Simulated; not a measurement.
# HoS, r2SCAN: a self-consistent calculation at fixed positions

Program: an electronic-structure code (development build), plane waves with its own PAW datasets. The cell is a known structure type with other elements put in, then strained and with its atoms displaced. It was generated, and needn't be a real material.

## Input

Lengths are in Å, energies in eV and positions fractional. Keys for the starting density, mixing and convergence are left out.

```yaml
crystal:
  lattice:
    - [0.010298, 2.679437, 2.680319]
    - [2.67427, 0.019907, 2.67071]
    - [2.687709, 2.683267, 0.006468]
  atoms:
    - { symbol: Ho, position: [0.522953, 0.47205, 0.505748] }
    - { symbol: S, position: [0.007112, 0.994358, 0.000585] }
kpoints:
  mp_grid: { grid: [6, 6, 6], shift: [0.0, 0.0, 0.0] }
magnetization:
  spin_polarized: false
scf:
  occupations: { method: fermi_dirac }
  lower_state_search: standard
hamiltonian:
  pseudopotentials: { kind: paw }
  xc: r2scan
basis:
  ecutwfc: 500
```

## Result

- Free energy: -12238.5144 eV per cell, -6119.2572 eV per atom (its zero depends on the PAW datasets)
- Energy extrapolated to zero smearing: -12238.3395 eV per cell
- Valence electrons: 27
- k-points at the start of the run: 112
- Spin: not polarised

Electrons near each atom are the smooth valence density's integral over a sphere (radii in Å: Ho 1.40, S 1.32). The spheres may overlap, only waves up to 11 Å⁻¹ are summed, and the values aren't ionic charges.

| Atom | Electrons |
|---|---|
| Ho 1 | 19.14 |
| S 2 | 5.66 |

Long-wave Fourier components of the smooth valence density, as the integral over the cell of the density times exp(-iG·r), in electrons:

| h k l | d, Å | Re | Im |
|---|---|---|---|
| 1 1 1 | 3.101 | -11.1 | 0.03 |
| 0 0 1 | 3.091 | -11.0 | 0.49 |
| 1 0 0 | 3.085 | -10.9 | 1.87 |
| 0 1 0 | 3.070 | -10.8 | -2.32 |
| 0 1 1 | 2.676 | 14.5 | 1.80 |
| 1 1 0 | 2.672 | 14.6 | 0.37 |
| 1 0 1 | 2.671 | 14.4 | -2.34 |
| 1 1 2 | 1.899 | 9.38 | -0.37 |
| 2 1 1 | 1.895 | 9.26 | -1.33 |
| 1 0 -1 | 1.892 | 9.29 | -0.97 |
| 1 2 1 | 1.890 | 9.19 | 1.49 |
| 0 1 -1 | 1.884 | 9.07 | 1.85 |
| 1 -1 0 | 1.882 | 8.82 | -2.77 |
| 2 1 2 | 1.617 | -6.73 | 1.27 |

This state isn't known to be the ground state. Spin polarisation was switched off, and a magnetic state may lie much lower.
